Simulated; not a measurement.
# Br6Nd2, PBE: a self-consistent calculation at fixed positions

Program: an electronic-structure code (development build), plane waves with its own PAW datasets. The cell is a known structure type with other elements put in, at an estimated volume. It was generated, and needn't be a real material.

## Input

Lengths are in Å, energies in eV and positions fractional. Keys for the starting density, mixing and convergence are left out.

```yaml
crystal:
  lattice:
    - [6.732505, 0.0, 0.0]
    - [-3.366253, 5.830528, 0.0]
    - [-3.366253, 1.943509, 6.454672]
  atoms:
    - { symbol: Br, position: [0.7321, 0.9209, 0.2391] }
    - { symbol: Br, position: [0.0791, 0.5721, 0.2391] }
    - { symbol: Br, position: [0.4279, 0.2679, 0.2391] }
    - { symbol: Br, position: [0.2679, 0.0791, 0.7609] }
    - { symbol: Br, position: [0.9209, 0.4279, 0.7609] }
    - { symbol: Br, position: [0.5721, 0.7321, 0.7609] }
    - { symbol: Nd, position: [0.3336, 0.6664, 0.0008] }
    - { symbol: Nd, position: [0.6664, 0.3336, 0.9992] }
kpoints:
  mp_grid: { grid: [3, 3, 3], shift: [0.0, 0.0, 0.5] }
magnetization:
  spin_polarized: false
scf:
  occupations: { method: gaussian, width: 0.1321 }
  lower_state_search: "off"
hamiltonian:
  pseudopotentials: { kind: paw }
  xc: pbe
basis:
  ecutwfc: 420
```

## Result

- Free energy: -31370.3600 eV per cell, -3921.2950 eV per atom (its zero depends on the PAW datasets)
- Energy extrapolated to zero smearing: -31370.1582 eV per cell
- Valence electrons: 70
- k-points at the start of the run: 6
- Spin: not polarised

Electrons near each atom are the smooth valence density's integral over a sphere (radii in Å: Br 1.40, Nd 1.40). The spheres may overlap, only waves up to 11 Å⁻¹ are summed, and the values aren't ionic charges.

| Atom | Electrons |
|---|---|
| Br 1 | 6.20 |
| Br 2 | 6.20 |
| Br 3 | 6.20 |
| Br 4 | 6.20 |
| Br 5 | 6.20 |
| Br 6 | 6.20 |
| Nd 7 | 11.76 |
| Nd 8 | 11.76 |

Long-wave Fourier components of the smooth valence density, as the integral over the cell of the density times exp(-iG·r), in electrons:

| h k l | d, Å | Re | Im |
|---|---|---|---|
| 0 0 1 | 6.455 | 25.3 | 0.00 |
| 0 1 0 | 5.583 | -12.2 | 0.00 |
| 1 0 0 | 5.583 | -12.2 | 0.00 |
| 1 -1 -1 | 5.583 | -12.2 | 0.00 |
| 0 1 1 | 4.995 | -11.0 | 0.00 |
| 1 0 -1 | 4.995 | -11.0 | 0.00 |
| 1 -1 0 | 4.995 | -11.0 | 0.00 |
| 1 0 1 | 3.724 | -7.78 | 0.00 |
| 1 -1 -2 | 3.724 | -7.78 | 0.00 |
| 0 1 -1 | 3.724 | -7.78 | 0.00 |
| 2 -1 -1 | 3.366 | 4.63 | 0.00 |
| 1 1 0 | 3.366 | 4.63 | 0.00 |
| 1 -2 -1 | 3.366 | 4.63 | 0.00 |
| 0 0 2 | 3.227 | -4.89 | 0.00 |

This state isn't known to be the ground state. Spin polarisation was switched off, and a magnetic state may lie much lower.
